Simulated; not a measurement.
# F6TlRb3, PBE: a self-consistent calculation at fixed positions

Program: an electronic-structure code (development build), plane waves with its own PAW datasets. The cell is a known structure type with other elements put in, then strained and with its atoms displaced. It was generated, and needn't be a real material.

## Input

Lengths are in Å, energies in eV and positions fractional. Keys for the starting density, mixing and convergence are left out.

```yaml
crystal:
  lattice:
    - [0.034713, 6.883185, -0.00115]
    - [6.734654, 0.034713, 0.012208]
    - [3.376017, 3.459765, -4.820815]
  atoms:
    - { symbol: F, position: [0.993012, 0.263505, 0.0111] }
    - { symbol: F, position: [0.302418, 0.006898, 0.998915] }
    - { symbol: F, position: [0.003284, 0.711547, 0.997905] }
    - { symbol: F, position: [0.734707, 0.024594, 0.96749] }
    - { symbol: Tl, position: [0.012347, 0.994856, 0.016535] }
    - { symbol: F, position: [0.208914, 0.210325, 0.588651] }
    - { symbol: F, position: [0.80246, 0.773596, 0.4137] }
    - { symbol: Rb, position: [0.49641, 0.519218, 0.005201] }
    - { symbol: Rb, position: [0.742766, 0.227337, 0.524174] }
    - { symbol: Rb, position: [0.285371, 0.790872, 0.461131] }
kpoints:
  mp_grid: { grid: [3, 3, 4], shift: [0.5, 0.5, 0.0] }
magnetization:
  spin_polarized: false
scf:
  occupations: { method: fermi_dirac }
  lower_state_search: "off"
hamiltonian:
  pseudopotentials: { kind: paw }
  xc: pbe
basis:
  ecutwfc: 420
```

## Result

- Free energy: -26099.4809 eV per cell, -2609.9481 eV per atom (its zero depends on the PAW datasets)
- Energy extrapolated to zero smearing: -26099.4809 eV per cell
- Valence electrons: 82
- k-points at the start of the run: 19
- Spin: not polarised

Electrons near each atom are the smooth valence density's integral over a sphere (radii in Å: F 0.96, Tl 1.40, Rb 1.40). The spheres may overlap, only waves up to 11 Å⁻¹ are summed, and the values aren't ionic charges.

| Atom | Electrons |
|---|---|
| F 1 | 6.85 |
| F 2 | 6.78 |
| F 3 | 6.74 |
| F 4 | 6.73 |
| Tl 5 | 12.51 |
| F 6 | 6.72 |
| F 7 | 6.77 |
| Rb 8 | 7.43 |
| Rb 9 | 7.47 |
| Rb 10 | 7.46 |

Long-wave Fourier components of the smooth valence density, as its integral over the cell times exp(-iG·r), in electrons:

| h k l | d, Å | Re | Im |
|---|---|---|---|
| 1 0 1 | 5.605 | 15.2 | -2.00 |
| 1 0 0 | 5.603 | 16.2 | -0.41 |
| 0 1 0 | 5.532 | 20.1 | -0.40 |
| 0 1 1 | 5.514 | 18.9 | 0.54 |
| 1 1 1 | 4.838 | 10.8 | -0.62 |
| 0 0 1 | 4.826 | 18.4 | -0.66 |
| 1 -1 0 | 4.789 | 10.1 | -0.65 |
| 2 0 1 | 3.442 | 35.7 | -2.93 |
| 1 1 0 | 3.421 | 7.80 | -2.03 |
| 1 1 2 | 3.413 | 5.50 | -3.25 |
| 1 -1 1 | 3.404 | 5.01 | -0.14 |
| 1 -1 -1 | 3.395 | 7.73 | 1.16 |
| 0 2 1 | 3.367 | 34.2 | -3.62 |
| 2 1 1 | 2.933 | -3.89 | 0.53 |

This state isn't known to be the ground state.
